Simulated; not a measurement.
# SrSn2C2, PBE: a self-consistent calculation at fixed positions

Program: an electronic-structure code (development build), plane waves with its own PAW datasets. The cell is a known structure type with other elements put in, at an estimated volume. It was generated, and needn't be a real material.

## Input

Lengths are in Å, energies in eV and positions fractional. Keys for the starting density, mixing and convergence are left out.

```yaml
crystal:
  lattice:
    - [1.930037, 3.342921, 0.0]
    - [-1.930037, 3.342921, 0.0]
    - [0.0, -2.228614, 8.179857]
  atoms:
    - { symbol: Sr, position: [0.0, 0.0, 0.0] }
    - { symbol: Sn, position: [0.2086, 0.2086, 0.6258] }
    - { symbol: Sn, position: [0.7914, 0.7914, 0.3742] }
    - { symbol: C, position: [0.40736, 0.40736, 0.22208] }
    - { symbol: C, position: [0.59264, 0.59264, 0.77792] }
kpoints:
  mp_grid: { grid: [5, 5, 3], shift: [0.5, 0.5, 0.0] }
magnetization:
  spin_polarized: false
scf:
  occupations: { method: fermi_dirac }
  lower_state_search: "off"
hamiltonian:
  pseudopotentials: { kind: paw }
  xc: pbe
basis:
  ecutwfc: 420
```

## Result

- Free energy: -16090.2752 eV per cell, -3218.0550 eV per atom (its zero depends on the PAW datasets)
- Energy extrapolated to zero smearing: -16090.2375 eV per cell
- Valence electrons: 46
- k-points at the start of the run: 24
- Spin: not polarised

Electrons near each atom are the smooth valence density's integral over a sphere (radii in Å: Sr 1.40, Sn 1.40, C 1.06). The spheres may overlap, only waves up to 11 Å⁻¹ are summed, and the values aren't ionic charges.

| Atom | Electrons |
|---|---|
| Sr 1 | 8.05 |
| Sn 2 | 12.16 |
| Sn 3 | 12.16 |
| C 4 | 3.34 |
| C 5 | 3.34 |

Long-wave Fourier components of the smooth valence density, as its integral over the cell times exp(-iG·r), in electrons:

| h k l | d, Å | Re | Im |
|---|---|---|---|
| 0 0 1 | 8.180 | -7.93 | 0.00 |
| 0 0 2 | 4.090 | 0.29 | 0.00 |
| 0 1 0 | 3.312 | 5.31 | 0.00 |
| 1 0 0 | 3.312 | 5.31 | 0.00 |
| 1 1 -1 | 3.312 | 5.34 | 0.00 |
| 0 1 -1 | 3.225 | -7.88 | 0.00 |
| 1 0 -1 | 3.225 | -7.88 | 0.00 |
| 1 1 0 | 3.225 | -7.88 | 0.00 |
| 0 1 1 | 2.935 | 9.37 | 0.00 |
| 1 0 1 | 2.935 | 9.37 | 0.00 |
| 1 1 -2 | 2.935 | 9.38 | 0.00 |
| 0 1 -2 | 2.763 | 22.9 | 0.00 |
| 1 0 -2 | 2.763 | 22.9 | 0.00 |
| 1 1 1 | 2.763 | 22.8 | 0.00 |

This state isn't known to be the ground state.
